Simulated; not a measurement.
# SbPd, PBE: a self-consistent calculation at fixed positions

Program: an electronic-structure code (development build), plane waves with its own PAW datasets. The system is an isolated atom, molecule or cluster in a periodic box.

## Input

Lengths are in Å, energies in eV and positions fractional. Keys for the starting density, mixing and convergence are left out.

```yaml
crystal:
  lattice:
    - [12.979135, 0.0, 0.0]
    - [0.0, 13.573341, 0.0]
    - [0.0, 0.0, 8.832264]
  atoms:
    - { symbol: Sb, position: [0.80631, 0.439957, 0.924178] }
    - { symbol: Pd, position: [0.703181, 0.235491, 0.944181] }
kpoints:
  mp_grid: { grid: [1, 1, 1], shift: [0.0, 0.0, 0.0] }
magnetization:
  spin_polarized: false
scf:
  occupations: { method: fermi_dirac }
  lower_state_search: "off"
hamiltonian:
  pseudopotentials: { kind: paw }
  xc: pbe
basis:
  ecutwfc: 420
```

## Result

- Free energy: -13451.8046 eV per cell, -6725.9023 eV per atom (its zero depends on the PAW datasets)
- Energy extrapolated to zero smearing: -13451.6174 eV per cell
- Valence electrons: 33
- k-points at the start of the run: 1
- Spin: not polarised

Electrons near each atom are the smooth valence density's integral over a sphere (radii in Å: Sb 1.40, Pd 1.40). The spheres may overlap, only waves up to 11 Å⁻¹ are summed, and the values aren't ionic charges.

| Atom | Electrons |
|---|---|
| Sb 1 | 12.78 |
| Pd 2 | 16.87 |

Long-wave Fourier components of the smooth valence density, as its integral over the cell times exp(-iG·r), in electrons:

| h k l | d, Å | Re | Im |
|---|---|---|---|
| 0 1 0 | 13.573 | -11.9 | -22.9 |
| 1 0 0 | 12.979 | -0.05 | 30.3 |
| 1 1 0 | 9.381 | 16.3 | -7.61 |
| 1 -1 0 | 9.381 | -26.1 | -13.9 |
| 0 0 1 | 8.832 | 28.3 | 12.2 |
| 0 1 1 | 7.403 | -1.77 | -25.2 |
| 0 1 -1 | 7.403 | -17.7 | -14.7 |
| 1 0 1 | 7.302 | -11.6 | 26.6 |
| 1 0 -1 | 7.302 | 10.9 | 25.6 |
| 0 2 0 | 6.787 | -6.66 | 6.18 |
| 2 0 0 | 6.490 | -23.5 | -0.50 |
| 1 1 1 | 6.431 | 18.3 | -0.56 |
| 1 1 -1 | 6.431 | 10.6 | -11.2 |
| 1 -1 1 | 6.431 | -17.0 | -21.1 |

This state isn't known to be the ground state.
